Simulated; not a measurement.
# Tl8Pd3Ca2, a composed functional: a self-consistent calculation at fixed positions

Program: an electronic-structure code (development build), plane waves with its own PAW datasets. The cell is a known structure type with other elements put in, at an estimated volume. It was generated, and needn't be a real material.

## Input

Lengths are in Å, energies in eV and positions fractional. Keys for the starting density, mixing and convergence are left out.

```yaml
crystal:
  lattice:
    - [3.961464, 6.861453, 0.0]
    - [-3.961464, 6.861453, 0.0]
    - [0.0, -4.574302, 6.565788]
  atoms:
    - { symbol: Tl, position: [0.886, 0.44, 0.212] }
    - { symbol: Tl, position: [0.886, 0.886, 0.212] }
    - { symbol: Tl, position: [0.44, 0.886, 0.212] }
    - { symbol: Tl, position: [0.114, 0.56, 0.788] }
    - { symbol: Tl, position: [0.56, 0.114, 0.788] }
    - { symbol: Tl, position: [0.114, 0.114, 0.788] }
    - { symbol: Tl, position: [0.397, 0.397, 0.191] }
    - { symbol: Tl, position: [0.603, 0.603, 0.809] }
    - { symbol: Pd, position: [0.5, 0.5, 0.0] }
    - { symbol: Pd, position: [0.0, 0.5, 0.0] }
    - { symbol: Pd, position: [0.5, 0.0, 0.0] }
    - { symbol: Ca, position: [0.145, 0.145, 0.435] }
    - { symbol: Ca, position: [0.855, 0.855, 0.565] }
kpoints:
  mp_grid: { grid: [3, 3, 3], shift: [0.0, 0.0, 0.5] }
magnetization:
  spin_polarized: false
scf:
  occupations: { method: fermi_dirac }
  lower_state_search: "off"
hamiltonian:
  pseudopotentials: { kind: paw }
  xc: { exchange: { slater: 0.69, pbe: 0.31 }, correlation: pbesol }
basis:
  ecutwfc: 420
```

## Result

- Free energy: -113631.9533 eV per cell, -8740.9195 eV per atom (its zero depends on the PAW datasets)
- Energy extrapolated to zero smearing: -113631.8516 eV per cell
- Valence electrons: 178
- k-points at the start of the run: 6
- Spin: not polarised

Electrons near each atom are the smooth valence density's integral over a sphere (radii in Å: Tl 1.40, Pd 1.40, Ca 1.40). The spheres may overlap, only waves up to 11 Å⁻¹ are summed, and the values aren't ionic charges.

| Atom | Electrons |
|---|---|
| Tl 1 | 11.44 |
| Tl 2 | 11.44 |
| Tl 3 | 11.44 |
| Tl 4 | 11.44 |
| Tl 5 | 11.44 |
| Tl 6 | 11.44 |
| Tl 7 | 11.39 |
| Tl 8 | 11.39 |
| Pd 9 | 17.65 |
| Pd 10 | 17.65 |
| Pd 11 | 17.65 |
| Ca 12 | 8.54 |
| Ca 13 | 8.54 |

Long-wave Fourier components of the smooth valence density, as its integral over the cell times exp(-iG·r), in electrons:

| h k l | d, Å | Re | Im |
|---|---|---|---|
| 0 0 1 | 6.566 | 57.3 | 0.00 |
| 0 1 0 | 6.480 | -10.8 | 0.00 |
| 1 1 -1 | 6.480 | -10.8 | 0.00 |
| 1 0 0 | 6.480 | -10.8 | 0.00 |
| 1 1 0 | 5.630 | -30.5 | 0.00 |
| 0 1 -1 | 5.630 | -30.5 | 0.00 |
| 1 0 -1 | 5.630 | -30.5 | 0.00 |
| 0 1 1 | 4.001 | -22.3 | 0.00 |
| 1 0 1 | 4.001 | -22.3 | 0.00 |
| 1 1 -2 | 4.001 | -22.3 | 0.00 |
| 1 2 -1 | 3.962 | 1.56 | 0.00 |
| 1 -1 0 | 3.962 | 1.56 | 0.00 |
| 2 1 -1 | 3.962 | 1.56 | 0.00 |
| 1 1 1 | 3.416 | -13.9 | 0.00 |

This state isn't known to be the ground state.
